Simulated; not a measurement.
# Ba2YbTaO6, PBE: a self-consistent calculation at fixed positions

Program: an electronic-structure code (development build), plane waves with its own PAW datasets. The cell is disordered. It was generated, and needn't be a real material.

## Input

Lengths are in Å, energies in eV and positions fractional. Keys for the starting density, mixing and convergence are left out.

```yaml
crystal:
  lattice:
    - [4.953285, 0.570772, -0.474149]
    - [0.293104, 6.242482, -0.527424]
    - [0.075704, 0.972545, 5.381028]
  atoms:
    - { symbol: Ba, position: [0.185798, 0.68769, 0.781393] }
    - { symbol: Ba, position: [0.518454, 0.162912, 0.687343] }
    - { symbol: Yb, position: [0.604805, 0.815381, 0.256622] }
    - { symbol: Ta, position: [0.818691, 0.268639, 0.192695] }
    - { symbol: O, position: [0.985041, 0.32829, 0.806172] }
    - { symbol: O, position: [0.707848, 0.558847, 0.882908] }
    - { symbol: O, position: [0.280745, 0.359891, 0.15384] }
    - { symbol: O, position: [0.054043, 0.545076, 0.290432] }
    - { symbol: O, position: [0.137066, 0.994649, 0.416103] }
    - { symbol: O, position: [0.208243, 0.037656, 0.019993] }
kpoints:
  mp_grid: { grid: [4, 3, 4], shift: [0.5, 0.5, 0.5] }
magnetization:
  spin_polarized: false
scf:
  occupations: { method: fermi_dirac }
  lower_state_search: "off"
hamiltonian:
  pseudopotentials: { kind: paw }
  xc: pbe
basis:
  ecutwfc: 420
```

## Result

- Free energy: -39025.4706 eV per cell, -3902.5471 eV per atom (its zero depends on the PAW datasets)
- Energy extrapolated to zero smearing: -39025.3355 eV per cell
- Valence electrons: 93
- k-points at the start of the run: 24
- Spin: not polarised

Electrons near each atom are the smooth valence density's integral over a sphere (radii in Å: Ba 1.40, Yb 1.40, Ta 1.40, O 0.95). The spheres may overlap, only waves up to 11 Å⁻¹ are summed, and the values aren't ionic charges.

| Atom | Electrons |
|---|---|
| Ba 1 | 7.46 |
| Ba 2 | 7.45 |
| Yb 3 | 22.00 |
| Ta 4 | 10.72 |
| O 5 | 5.45 |
| O 6 | 5.52 |
| O 7 | 5.41 |
| O 8 | 5.47 |
| O 9 | 5.52 |
| O 10 | 5.48 |

Long-wave Fourier components of the smooth valence density, as the integral over the cell of the density times exp(-iG·r), in electrons:

| h k l | d, Å | Re | Im |
|---|---|---|---|
| 0 1 0 | 6.148 | 2.64 | 2.69 |
| 0 0 1 | 5.428 | 9.95 | -21.6 |
| 1 0 0 | 4.923 | -2.69 | 5.06 |
| 0 1 1 | 4.303 | 3.14 | -12.8 |
| 1 1 0 | 4.218 | -14.2 | -16.9 |
| 0 1 -1 | 3.870 | -16.4 | 2.46 |
| 1 0 -1 | 3.794 | -9.00 | -6.22 |
| 1 -1 0 | 3.553 | -5.20 | 10.4 |
| 1 0 1 | 3.515 | 10.6 | 8.10 |
| 1 1 1 | 3.343 | -7.90 | 6.25 |
| 1 1 -1 | 3.319 | 7.05 | -20.4 |
| 1 -1 -1 | 3.146 | -17.6 | 5.09 |
| 0 2 0 | 3.074 | -9.39 | 8.63 |
| 1 2 0 | 2.839 | 4.98 | -20.2 |

This state isn't known to be the ground state.
